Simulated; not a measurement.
# Ca, a composed functional: a self-consistent calculation at fixed positions

Program: an electronic-structure code (development build), plane waves with its own PAW datasets. The system is an isolated atom, molecule or cluster in a periodic box.

## Input

Lengths are in Å, energies in eV and positions fractional. Keys for the starting density, mixing and convergence are left out.

```yaml
crystal:
  lattice:
    - [8.867731, 0.0, 0.0]
    - [0.0, 10.669278, 0.0]
    - [0.0, 0.0, 9.551745]
  atoms:
    - { symbol: Ca, position: [0.951139, 0.699182, 0.930889] }
kpoints:
  mp_grid: { grid: [1, 1, 1], shift: [0.0, 0.0, 0.0] }
magnetization:
  spin_polarized: false
scf:
  occupations: { method: fermi_dirac }
  lower_state_search: "off"
hamiltonian:
  pseudopotentials: { kind: paw }
  xc:
    exchange: { pbe: { weight: 1.0, kappa: 1.175, mu: 0.164 } }
    correlation: pbe
basis:
  ecutwfc: 420
```

## Result

- Free energy: -1801.6823 eV per cell, -1801.6823 eV per atom (its zero depends on the PAW datasets)
- Energy extrapolated to zero smearing: -1801.6818 eV per cell
- Valence electrons: 10
- k-points at the start of the run: 1
- Spin: not polarised

Electrons near each atom are the smooth valence density's integral over a sphere (radii in Å: Ca 1.40). The spheres may overlap, only waves up to 11 Å⁻¹ are summed, and the values aren't ionic charges.

| Atom | Electrons |
|---|---|
| Ca 1 | 8.19 |

Long-wave Fourier components of the smooth valence density, as its integral over the cell times exp(-iG·r), in electrons:

| h k l | d, Å | Re | Im |
|---|---|---|---|
| 0 1 0 | 10.669 | -2.90 | 8.77 |
| 0 0 1 | 9.552 | 8.23 | 3.81 |
| 1 0 0 | 8.868 | 8.51 | 2.70 |
| 0 1 1 | 7.117 | -5.81 | 6.19 |
| 0 1 -1 | 7.117 | 0.97 | 8.43 |
| 1 1 0 | 6.820 | -4.91 | 6.78 |
| 1 -1 0 | 6.820 | -0.10 | -8.37 |
| 1 0 1 | 6.499 | 6.08 | 5.56 |
| 1 0 -1 | 6.499 | 8.18 | -1.05 |
| 1 1 1 | 5.550 | -6.80 | 3.81 |
| 1 1 -1 | 5.550 | -1.49 | 7.66 |
| 1 -1 1 | 5.550 | 3.19 | -7.11 |
| 1 -1 -1 | 5.550 | -3.37 | -7.03 |
| 0 2 0 | 5.335 | -6.18 | -4.59 |

This state isn't known to be the ground state.
